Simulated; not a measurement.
# Fe4K4S8, PBEsol: a self-consistent calculation at fixed positions

Program: an electronic-structure code (development build), plane waves with its own PAW datasets. The cell is a slab in vacuum. It was generated, and needn't be a real material.

## Input

Lengths are in Å, energies in eV and positions fractional. Keys for the starting density, mixing and convergence are left out.

```yaml
crystal:
  lattice:
    - [6.876717, 0.0, 0.0]
    - [-1.07828, -7.616052, 0.0]
    - [0.0, 0.0, 23.53269867]
  atoms:
    - { symbol: Fe, position: [0.086346, 0.1042, 0.38673348] }
    - { symbol: Fe, position: [0.53019, 0.539423, 0.53666977] }
    - { symbol: Fe, position: [0.314203, 0.333127, 0.46400812] }
    - { symbol: Fe, position: [0.722701, 0.790246, 0.61687573] }
    - { symbol: K, position: [0.588542, 0.936342, 0.43476224] }
    - { symbol: K, position: [0.976087, 0.377296, 0.59326851] }
    - { symbol: K, position: [0.81301, 0.520976, 0.41793133] }
    - { symbol: K, position: [0.218178, 0.951329, 0.57082168] }
    - { symbol: S, position: [0.356168, 0.286452, 0.36576284] }
    - { symbol: S, position: [0.783179, 0.725494, 0.52254788] }
    - { symbol: S, position: [0.272681, 0.640323, 0.48364572] }
    - { symbol: S, position: [0.654141, 0.066643, 0.63880046] }
    - { symbol: S, position: [0.028275, 0.152743, 0.47490143] }
    - { symbol: S, position: [0.436419, 0.579439, 0.63756342] }
    - { symbol: S, position: [0.126759, 0.821287, 0.36119954] }
    - { symbol: S, position: [0.523026, 0.250678, 0.51115099] }
kpoints:
  mp_grid: { grid: [3, 3, 1], shift: [0.0, 0.0, 0.0] }
magnetization:
  spin_polarized: false
scf:
  occupations: { method: fermi_dirac, width: 0.1486 }
  lower_state_search: "off"
hamiltonian:
  pseudopotentials: { kind: paw }
  xc: pbesol
efield:
  axis: 3
  dipole_correction: true
  amplitude: 0.165
basis:
  ecutwfc: 420
```

## Result

- Free energy: -30942.0260 eV per cell, -1933.8766 eV per atom (its zero depends on the PAW datasets)
- Energy extrapolated to zero smearing: -30941.2138 eV per cell
- Valence electrons: 148
- k-points at the start of the run: 5
- Spin: not polarised

Electrons near each atom are the smooth valence density's integral over a sphere (radii in Å: Fe 1.40, K 1.40, S 1.32). The spheres may overlap, only waves up to 11 Å⁻¹ are summed, and the values aren't ionic charges.

| Atom | Electrons |
|---|---|
| Fe 1 | 15.68 |
| Fe 2 | 15.81 |
| Fe 3 | 16.07 |
| Fe 4 | 15.36 |
| K 5 | 7.83 |
| K 6 | 7.80 |
| K 7 | 7.82 |
| K 8 | 7.82 |
| S 9 | 5.20 |
| S 10 | 5.38 |
| S 11 | 5.15 |
| S 12 | 5.08 |
| S 13 | 5.36 |
| S 14 | 5.07 |
| S 15 | 5.06 |
| S 16 | 5.50 |

Long-wave Fourier components of the smooth valence density, as its integral over the cell times exp(-iG·r), in electrons:

| h k l | d, Å | Re | Im |
|---|---|---|---|
| 0 0 1 | 23.533 | -125 | 0.86 |
| 0 0 2 | 11.766 | 69.2 | -0.49 |
| 0 0 3 | 7.844 | -11.5 | -1.35 |
| 0 1 0 | 7.616 | -4.83 | -3.15 |
| 0 1 1 | 7.246 | -8.62 | -2.47 |
| 0 1 -1 | 7.246 | 24.7 | 11.0 |
| 1 0 0 | 6.809 | -11.8 | -4.99 |
| 1 0 1 | 6.540 | -7.52 | -7.90 |
| 1 0 -1 | 6.540 | 32.1 | 18.7 |
| 0 1 2 | 6.394 | 10.4 | 3.63 |
| 0 1 -2 | 6.394 | -41.3 | -17.0 |
| 1 0 2 | 5.893 | 13.4 | 11.3 |
| 1 0 -2 | 5.893 | -41.8 | -24.8 |
| 0 0 4 | 5.883 | -22.0 | 3.70 |

This state isn't known to be the ground state.
